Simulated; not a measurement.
# Y4HgAs2, PBE: a self-consistent calculation at fixed positions

Program: an electronic-structure code (development build), plane waves with its own PAW datasets. The cell is a known structure type with other elements put in, then strained and with its atoms displaced. It was generated, and needn't be a real material.

## Input

Lengths are in Å, energies in eV and positions fractional. Keys for the starting density, mixing and convergence are left out.

```yaml
crystal:
  lattice:
    - [5.526886, -0.014807, 0.045701]
    - [-2.776266, 4.737664, -0.067856]
    - [-2.694863, 1.501311, 8.640329]
  atoms:
    - { symbol: "Y", position: [0.195799, 0.795156, 0.622505] }
    - { symbol: "Y", position: [0.789408, 0.203132, 0.378615] }
    - { symbol: "Y", position: [0.406261, 0.618612, 0.183234] }
    - { symbol: "Y", position: [0.6081, 0.396995, 0.823127] }
    - { symbol: Hg, position: [0.986138, 0.999999, 0.99322] }
    - { symbol: As, position: [0.080722, 0.90956, 0.255571] }
    - { symbol: As, position: [0.904224, 0.089682, 0.723816] }
kpoints:
  mp_grid: { grid: [4, 4, 2], shift: [0.0, 0.5, 0.5] }
magnetization:
  spin_polarized: false
scf:
  occupations: { method: fermi_dirac }
  lower_state_search: "off"
hamiltonian:
  pseudopotentials: { kind: paw }
  xc: pbe
basis:
  ecutwfc: 420
```

## Result

- Free energy: -38921.0575 eV per cell, -5560.1511 eV per atom (its zero depends on the PAW datasets)
- Energy extrapolated to zero smearing: -38920.9083 eV per cell
- Valence electrons: 94
- k-points at the start of the run: 16
- Spin: not polarised

Electrons near each atom are the smooth valence density's integral over a sphere (radii in Å: Y 1.40, Hg 1.40, As 1.40). The spheres may overlap, only waves up to 11 Å⁻¹ are summed, and the values aren't ionic charges.

| Atom | Electrons |
|---|---|
| Y 1 | 8.75 |
| Y 2 | 8.76 |
| Y 3 | 8.73 |
| Y 4 | 8.72 |
| Hg 5 | 18.89 |
| As 6 | 14.21 |
| As 7 | 14.17 |

Long-wave Fourier components of the smooth valence density, as its integral over the cell times exp(-iG·r), in electrons:

| h k l | d, Å | Re | Im |
|---|---|---|---|
| 0 0 1 | 8.676 | 10.1 | 0.50 |
| 1 0 0 | 4.687 | 29.5 | 3.19 |
| 1 -1 -1 | 4.684 | 28.9 | 0.17 |
| 0 1 0 | 4.669 | 29.9 | 0.67 |
| 1 -1 0 | 4.524 | 17.8 | 1.39 |
| 1 0 -1 | 4.464 | 16.6 | -0.25 |
| 0 1 1 | 4.418 | 17.8 | 1.14 |
| 0 0 2 | 4.338 | -16.5 | -1.37 |
| 0 1 -1 | 3.861 | -5.35 | 0.69 |
| 1 0 1 | 3.851 | -4.85 | 1.36 |
| 1 -1 -2 | 3.810 | -4.09 | 1.06 |
| 1 -1 1 | 3.565 | 17.3 | -0.21 |
| 1 0 -2 | 3.505 | 16.7 | 2.30 |
| 0 1 2 | 3.468 | 16.7 | -2.63 |

This state isn't known to be the ground state.
